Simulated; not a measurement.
# Ti2SrSb2, HSE06: a self-consistent calculation at fixed positions

Program: an electronic-structure code (development build), plane waves with its own PAW datasets. The cell is a known structure type with other elements put in, at an estimated volume. It was generated, and needn't be a real material.

## Input

Lengths are in Å, energies in eV and positions fractional. Keys for the starting density, mixing and convergence are left out.

```yaml
crystal:
  lattice:
    - [0.0, 4.58807738, 0.0]
    - [4.58807738, 0.0, 0.0]
    - [2.2940392, 2.2940392, -5.54254373]
  atoms:
    - { symbol: Ti, position: [0.75, 0.25, 0.5], spin: 1.0 }
    - { symbol: Ti, position: [0.25, 0.75, 0.5], spin: 1.0 }
    - { symbol: Sr, position: [0.0, 0.0, 0.0] }
    - { symbol: Sb, position: [0.375, 0.375, 0.25] }
    - { symbol: Sb, position: [0.625, 0.625, 0.75] }
kpoints:
  mp_grid: { grid: [4, 4, 3], shift: [0, 0, 0] }
magnetization:
  spin_polarized: true
scf:
  occupations: { method: fermi_dirac }
hamiltonian:
  pseudopotentials: { kind: paw }
  xc: hse06
basis:
  ecutwfc: 420
```

## Result

- Free energy: -21524.8205 eV per cell, -4304.9641 eV per atom (its zero depends on the PAW datasets)
- Energy extrapolated to zero smearing: -21524.8003 eV per cell
- Valence electrons: 64
- k-points at the start of the run: 17
- Spin: collinear
- Total spin moment of the cell: about 2.2 μB

Electrons near each atom are the smooth valence density's integral over a sphere (radii in Å: Ti 1.40, Sr 1.40, Sb 1.40). The spheres may overlap, only waves up to 11 Å⁻¹ are summed, and the values aren't ionic charges. The spin moments are the program's own, from other spheres that don't overlap.

| Atom | Electrons | Spin moment, μB |
|---|---|---|
| Ti 1 | 10.93 | 0.79 |
| Ti 2 | 10.93 | 0.79 |
| Sr 3 | 8.04 | 0.04 |
| Sb 4 | 13.46 | -0.02 |
| Sb 5 | 13.46 | -0.02 |

Long-wave Fourier components of the smooth valence density, as its integral over the cell times exp(-iG·r), in electrons:

| h k l | d, Å | Re | Im |
|---|---|---|---|
| 0 0 1 | 5.543 | -12.8 | 0.00 |
| 0 1 0 | 4.239 | -9.47 | 0.00 |
| 0 1 1 | 4.239 | -9.47 | 0.00 |
| 1 0 0 | 4.239 | -9.47 | 0.00 |
| 1 0 1 | 4.239 | -9.47 | 0.00 |
| 1 1 1 | 3.244 | 8.60 | 0.00 |
| 1 -1 0 | 3.244 | 8.60 | 0.00 |
| 0 1 -1 | 2.878 | 16.5 | 0.00 |
| 1 0 -1 | 2.878 | 16.5 | 0.00 |
| 0 1 2 | 2.878 | 16.5 | 0.00 |
| 1 0 2 | 2.878 | 16.5 | 0.00 |
| 1 1 0 | 2.800 | 17.9 | 0.00 |
| 1 1 2 | 2.800 | 17.9 | 0.00 |
| 1 -1 1 | 2.800 | 17.9 | 0.00 |

This state isn't known to be the ground state.
